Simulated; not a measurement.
# Ba2O6NGa3, r2SCAN: a self-consistent calculation at fixed positions

Program: an electronic-structure code (development build), plane waves with its own PAW datasets. The cell is disordered. It was generated, and needn't be a real material.

## Input

Lengths are in Å, energies in eV and positions fractional. Keys for the starting density, mixing and convergence are left out.

```yaml
crystal:
  lattice:
    - [5.597754, -0.167332, 0.847997]
    - [0.589217, 6.325692, -1.246364]
    - [1.349291, -0.560645, 5.908282]
  atoms:
    - { symbol: Ba, position: [0.768889, 0.020973, 0.536534] }
    - { symbol: Ba, position: [0.127805, 0.234757, 0.034523] }
    - { symbol: O, position: [0.971437, 0.673224, 0.105745] }
    - { symbol: O, position: [0.589068, 0.577605, 0.729247] }
    - { symbol: O, position: [0.867996, 0.577188, 0.454419] }
    - { symbol: "N", position: [0.460125, 0.203579, 0.344984] }
    - { symbol: O, position: [0.15759, 0.697078, 0.45018] }
    - { symbol: O, position: [0.596274, 0.050996, 0.021277] }
    - { symbol: O, position: [0.990666, 0.851695, 0.807027] }
    - { symbol: Ga, position: [0.55375, 0.532308, 0.321433] }
    - { symbol: Ga, position: [0.155551, 0.514231, 0.69394] }
    - { symbol: Ga, position: [0.340637, 0.833422, 0.155582] }
kpoints:
  mp_grid: { grid: [4, 3, 4], shift: [0.5, 0.0, 0.0] }
magnetization:
  spin_polarized: false
scf:
  occupations: { method: fermi_dirac }
  lower_state_search: "off"
hamiltonian:
  pseudopotentials: { kind: paw }
  xc: r2scan
basis:
  ecutwfc: 500
```

## Result

- Free energy: -27083.5575 eV per cell, -2256.9631 eV per atom (its zero depends on the PAW datasets)
- Energy extrapolated to zero smearing: -27083.4650 eV per cell
- Valence electrons: 100
- k-points at the start of the run: 24
- Spin: not polarised

Electrons near each atom are the smooth valence density's integral over a sphere (radii in Å: Ba 1.40, O 0.95, N 1.02, Ga 1.40). The spheres may overlap, only waves up to 11 Å⁻¹ are summed, and the values aren't ionic charges.

| Atom | Electrons |
|---|---|
| Ba 1 | 7.37 |
| Ba 2 | 7.38 |
| O 3 | 5.46 |
| O 4 | 5.39 |
| O 5 | 5.43 |
| N 6 | 4.49 |
| O 7 | 5.53 |
| O 8 | 5.49 |
| O 9 | 5.42 |
| Ga 10 | 11.86 |
| Ga 11 | 11.89 |
| Ga 12 | 11.78 |

Long-wave Fourier components of the smooth valence density, as its integral over the cell times exp(-iG·r), in electrons:

| h k l | d, Å | Re | Im |
|---|---|---|---|
| 0 1 0 | 6.195 | -13.5 | 19.2 |
| 0 0 1 | 5.420 | -4.31 | -9.24 |
| 1 0 0 | 5.216 | -0.76 | -7.44 |
| 0 1 -1 | 4.829 | 13.6 | 1.19 |
| 1 0 1 | 4.806 | -0.52 | 9.29 |
| 1 1 0 | 4.299 | 1.70 | 9.81 |
| 1 -1 1 | 4.053 | -16.4 | 4.78 |
| 1 -1 0 | 3.739 | -6.79 | -2.93 |
| 0 1 1 | 3.597 | 18.5 | -5.07 |
| 1 1 1 | 3.584 | -20.4 | -14.0 |
| 1 0 -1 | 3.190 | 0.75 | -21.1 |
| 1 1 -1 | 3.187 | 9.22 | -1.55 |
| 0 2 -1 | 3.103 | -11.1 | -1.14 |
| 0 2 0 | 3.098 | 11.2 | -12.8 |

This state isn't known to be the ground state.
